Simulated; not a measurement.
# ThH2, PBE +U with spin-orbit coupling: a self-consistent calculation at fixed positions

Program: an electronic-structure code (development build), plane waves with its own PAW datasets. The cell is strained, with displaced atoms. It was generated, and needn't be a real material.

## Input

Lengths are in Å, energies in eV and positions fractional. Keys for the starting density, mixing and convergence are left out.

```yaml
crystal:
  lattice:
    - [-2.141423, 2.050842, 2.543777]
    - [2.006447, -2.062242, 2.443049]
    - [2.164647, 2.085466, -2.553069]
  atoms:
    - { symbol: Th, position: [0.970178, 0.013751, 0.014801] }
    - { symbol: H, position: [0.753295, 0.236689, 0.492771] }
    - { symbol: H, position: [0.244832, 0.791623, 0.539803] }
kpoints:
  mp_grid: { grid: [6, 6, 6], shift: [0.5, 0.0, 0.0] }
magnetization:
  noncollinear: true
  spin_orbit: true
scf:
  occupations: { method: fermi_dirac, width: 0.0746 }
hamiltonian:
  pseudopotentials: { kind: paw_fr }
  xc: pbe
  hubbard:
    projectors: all-electron-ortho-atomic
    sites: [{ species: Th, l: f, u_eff: 7.54 }]
    double_counting: amf
basis:
  ecutwfc: 420
```

## Result

- Free energy: -13340.0989 eV per cell, -4446.6996 eV per atom (its zero depends on the PAW datasets)
- Energy extrapolated to zero smearing: -13340.0903 eV per cell
- Valence electrons: 14
- k-points at the start of the run: 108
- Spin: spinor wavefunctions, with every site's spin moment under 0.01 μB

Electrons near each atom are the smooth valence density's integral over a sphere (radii in Å: Th 1.40, H 0.66). The spheres may overlap, only waves up to 11 Å⁻¹ are summed, and the values aren't ionic charges.

| Atom | Electrons |
|---|---|
| Th 1 | 8.48 |
| H 2 | 0.67 |
| H 3 | 0.67 |

Eigenvalues of the Hubbard occupation matrices (spin and orbital together):

- Th 1 5f: 0.01 0.01 0.01 0.01 0.01 0.01 0.05 0.05 0.06 0.06 0.06 0.06 0.07 0.07

Long-wave Fourier components of the smooth valence density, as its integral over the cell times exp(-iG·r), in electrons:

| h k l | d, Å | Re | Im |
|---|---|---|---|
| 1 0 -1 | 3.283 | 4.00 | 1.21 |
| 0 1 -1 | 3.189 | 4.15 | 0.02 |
| 1 0 0 | 3.176 | 4.12 | 0.78 |
| 0 1 0 | 3.115 | 4.23 | -0.37 |
| 0 0 1 | 2.952 | 2.30 | -0.20 |
| 1 -1 0 | 2.919 | 2.12 | 0.86 |
| 1 1 -1 | 2.491 | 1.22 | 0.47 |
| 1 -1 -1 | 2.083 | 2.13 | 0.64 |
| 1 -1 1 | 2.068 | 2.23 | 0.21 |
| 1 1 -2 | 1.943 | 1.80 | 0.38 |
| 2 0 -1 | 1.928 | 1.68 | 0.50 |
| 1 1 0 | 1.867 | 1.57 | 0.01 |
| 0 2 -1 | 1.863 | 1.55 | -0.11 |
| 1 0 -2 | 1.779 | 0.70 | 0.23 |

A later search on this cell and these settings reached a lower state, so the state above isn't the ground state.
